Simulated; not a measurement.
# Mn2TaN2, PBE: a self-consistent calculation at fixed positions

Program: an electronic-structure code (development build), plane waves with its own PAW datasets. The cell is a crystal's, with a point defect. It was generated, and needn't be a real material.

## Input

Lengths are in Å, energies in eV and positions fractional. Keys for the starting density, mixing and convergence are left out.

```yaml
crystal:
  lattice:
    - [2.712432, 4.720705, 0.01445]
    - [-2.659493, 4.69014, 0.001561]
    - [0.008667, 0.006216, 3.625845]
  atoms:
    - { symbol: Mn, position: [0.312194, 0.388211, 0.429295] }
    - { symbol: Mn, position: [0.726637, 0.651319, 0.497302] }
    - { symbol: Ta, position: [0.982521, 0.009084, 0.029971] }
    - { symbol: "N", position: [0.5046, 0.518398, 0.007727] }
    - { symbol: "N", position: [0.475057, 0.035288, 0.020505] }
kpoints:
  mp_grid: { grid: [4, 4, 5], shift: [0.5, 0.5, 0.5] }
magnetization:
  spin_polarized: false
scf:
  occupations: { method: fermi_dirac }
  lower_state_search: "off"
hamiltonian:
  pseudopotentials: { kind: paw }
  xc: pbe
basis:
  ecutwfc: 420
```

## Result

- Free energy: -18488.2871 eV per cell, -3697.6574 eV per atom (its zero depends on the PAW datasets)
- Energy extrapolated to zero smearing: -18488.0727 eV per cell
- Valence electrons: 53
- k-points at the start of the run: 40
- Spin: not polarised

Electrons near each atom are the smooth valence density's integral over a sphere (radii in Å: Mn 1.40, Ta 1.40, N 1.02). The spheres may overlap, only waves up to 11 Å⁻¹ are summed, and the values aren't ionic charges.

| Atom | Electrons |
|---|---|
| Mn 1 | 14.00 |
| Mn 2 | 13.81 |
| Ta 3 | 10.45 |
| N 4 | 4.45 |
| N 5 | 4.41 |

Long-wave Fourier components of the smooth valence density, as its integral over the cell times exp(-iG·r), in electrons:

| h k l | d, Å | Re | Im |
|---|---|---|---|
| 1 1 0 | 4.705 | -3.68 | 3.46 |
| 1 0 0 | 4.688 | -5.71 | 1.31 |
| 0 1 0 | 4.643 | -7.73 | 1.16 |
| 0 0 1 | 3.626 | -6.67 | -7.31 |
| 1 1 1 | 2.877 | 20.0 | -0.99 |
| 1 0 1 | 2.876 | 0.55 | -0.25 |
| 1 1 -1 | 2.867 | 11.8 | -2.22 |
| 0 1 -1 | 2.861 | 21.3 | -5.07 |
| 1 0 -1 | 2.860 | 8.09 | -2.41 |
| 0 1 1 | 2.854 | 15.7 | -0.90 |
| 2 1 0 | 2.722 | 22.9 | -4.89 |
| 1 2 0 | 2.696 | 17.4 | -5.26 |
| 1 -1 0 | 2.686 | 22.7 | 0.10 |
| 2 2 0 | 2.353 | 2.82 | 3.06 |

This state isn't known to be the ground state.
